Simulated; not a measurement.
# Er2S6La2, PBEsol: a self-consistent calculation at fixed positions

Program: an electronic-structure code (development build), plane waves with its own PAW datasets. The cell is a known structure type with other elements put in, at an estimated volume. It was generated, and needn't be a real material.

## Input

Lengths are in Å, energies in eV and positions fractional. Keys for the starting density, mixing and convergence are left out.

```yaml
crystal:
  lattice:
    - [3.902933, 0.0, 0.0]
    - [1.951467, -6.282412, 0.0]
    - [0.0, 0.0, -9.463405]
  atoms:
    - { symbol: Er, position: [0.0, 0.0, 0.0] }
    - { symbol: Er, position: [0.0, 0.0, 0.5] }
    - { symbol: S, position: [0.3585, 0.283, 0.9389] }
    - { symbol: S, position: [0.6415, 0.717, 0.4389] }
    - { symbol: S, position: [0.6415, 0.717, 0.0611] }
    - { symbol: S, position: [0.3585, 0.283, 0.5611] }
    - { symbol: S, position: [0.0835, 0.833, 0.75] }
    - { symbol: S, position: [0.9165, 0.167, 0.25] }
    - { symbol: La, position: [0.74651, 0.50698, 0.75] }
    - { symbol: La, position: [0.25349, 0.49302, 0.25] }
kpoints:
  mp_grid: { grid: [5, 3, 2], shift: [0.0, 0.0, 0.0] }
magnetization:
  spin_polarized: false
scf:
  occupations: { method: fermi_dirac }
  lower_state_search: "off"
hamiltonian:
  pseudopotentials: { kind: paw }
  xc: pbesol
basis:
  ecutwfc: 420
```

## Result

- Free energy: -41597.2418 eV per cell, -4159.7242 eV per atom (its zero depends on the PAW datasets)
- Energy extrapolated to zero smearing: -41596.6464 eV per cell
- Valence electrons: 102
- k-points at the start of the run: 16
- Spin: not polarised

Electrons near each atom are the smooth valence density's integral over a sphere (radii in Å: Er 1.40, S 1.32, La 1.40). The spheres may overlap, only waves up to 11 Å⁻¹ are summed, and the values aren't ionic charges.

| Atom | Electrons |
|---|---|
| Er 1 | 20.08 |
| Er 2 | 20.08 |
| S 3 | 5.34 |
| S 4 | 5.34 |
| S 5 | 5.34 |
| S 6 | 5.34 |
| S 7 | 5.44 |
| S 8 | 5.44 |
| La 9 | 8.16 |
| La 10 | 8.16 |

Long-wave Fourier components of the smooth valence density, as its integral over the cell times exp(-iG·r), in electrons:

| h k l | d, Å | Re | Im |
|---|---|---|---|
| 0 1 0 | 6.282 | 23.3 | 0.00 |
| 0 1 1 | 5.234 | -1.96 | 0.00 |
| 0 1 -1 | 5.234 | 1.96 | 0.00 |
| 0 0 2 | 4.732 | 26.1 | 0.00 |
| 0 1 2 | 3.780 | 38.1 | 0.00 |
| 0 1 -2 | 3.780 | 38.1 | 0.00 |
| 1 0 0 | 3.727 | 29.5 | 0.00 |
| 1 1 0 | 3.727 | 29.5 | 0.00 |
| 1 0 1 | 3.468 | -2.69 | 0.00 |
| 1 0 -1 | 3.468 | 2.69 | 0.00 |
| 1 1 1 | 3.468 | 2.69 | 0.00 |
| 1 1 -1 | 3.468 | -2.69 | 0.00 |
| 0 2 0 | 3.141 | 25.1 | 0.00 |
| 0 2 1 | 2.981 | -5.42 | 0.00 |

This state isn't known to be the ground state.
